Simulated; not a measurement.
# Se2O6Pb2, r2SCAN: a self-consistent calculation at fixed positions

Program: an electronic-structure code (development build), plane waves with its own PAW datasets. The cell matches entry 1527677 of the Crystallography Open Database, at 0.993 times its volume per atom.

## Input

Lengths are in Å, energies in eV and positions fractional. Keys for the starting density, mixing and convergence are left out.

```yaml
crystal:
  lattice:
    - [4.54170617, 0.0, 0.0]
    - [0.0, 5.51250584, 0.0]
    - [-1.86853494, 0.0, 6.34874051]
  atoms:
    - { symbol: Se, position: [0.0859, 0.75, 0.1622] }
    - { symbol: Se, position: [0.9141, 0.25, 0.8378] }
    - { symbol: O, position: [0.7068, 0.75, 0.1267] }
    - { symbol: O, position: [0.2932, 0.25, 0.8733] }
    - { symbol: Pb, position: [0.6389, 0.25, 0.3018] }
    - { symbol: Pb, position: [0.3611, 0.75, 0.6982] }
    - { symbol: O, position: [0.1991, 0.5144, 0.3322] }
    - { symbol: O, position: [0.8009, 0.0144, 0.6678] }
    - { symbol: O, position: [0.8009, 0.4856, 0.6678] }
    - { symbol: O, position: [0.1991, 0.9856, 0.3322] }
kpoints:
  mp_grid: { grid: [4, 3, 3], shift: [0.0, 0.5, 0.0] }
magnetization:
  spin_polarized: false
scf:
  occupations: { method: gaussian, width: 0.0829 }
  lower_state_search: "off"
hamiltonian:
  pseudopotentials: { kind: paw }
  xc: r2scan
basis:
  ecutwfc: 500
```

## Result

- Free energy: -38204.9978 eV per cell, -3820.4998 eV per atom (its zero depends on the PAW datasets)
- Energy extrapolated to zero smearing: -38204.9978 eV per cell
- Valence electrons: 96
- k-points at the start of the run: 14
- Spin: not polarised

Electrons near each atom are the smooth valence density's integral over a sphere (radii in Å: Se 1.40, O 0.95, Pb 1.40). The spheres may overlap, only waves up to 11 Å⁻¹ are summed, and the values aren't ionic charges.

| Atom | Electrons |
|---|---|
| Se 1 | 16.96 |
| Se 2 | 16.96 |
| O 3 | 5.77 |
| O 4 | 5.77 |
| Pb 5 | 11.73 |
| Pb 6 | 11.73 |
| O 7 | 5.77 |
| O 8 | 5.77 |
| O 9 | 5.77 |
| O 10 | 5.77 |

Long-wave Fourier components of the smooth valence density, as its integral over the cell times exp(-iG·r), in electrons:

| h k l | d, Å | Re | Im |
|---|---|---|---|
| 0 0 1 | 6.349 | 4.21 | 0.00 |
| 1 0 0 | 4.357 | 12.9 | 0.00 |
| 1 0 -1 | 4.186 | 17.0 | 0.00 |
| 0 1 1 | 4.162 | 12.1 | 0.00 |
| 0 1 -1 | 4.162 | -12.1 | 0.00 |
| 1 1 0 | 3.418 | 17.0 | 0.00 |
| 1 -1 0 | 3.418 | -17.0 | 0.00 |
| 1 1 -1 | 3.334 | -30.1 | 0.00 |
| 1 -1 -1 | 3.334 | 30.1 | 0.00 |
| 1 0 1 | 3.196 | 1.37 | 0.00 |
| 0 0 2 | 3.174 | -31.9 | 0.00 |
| 1 0 -2 | 3.000 | -9.89 | 0.00 |
| 1 1 1 | 2.765 | 17.5 | 0.00 |
| 1 -1 1 | 2.765 | -17.5 | 0.00 |

This state isn't known to be the ground state.
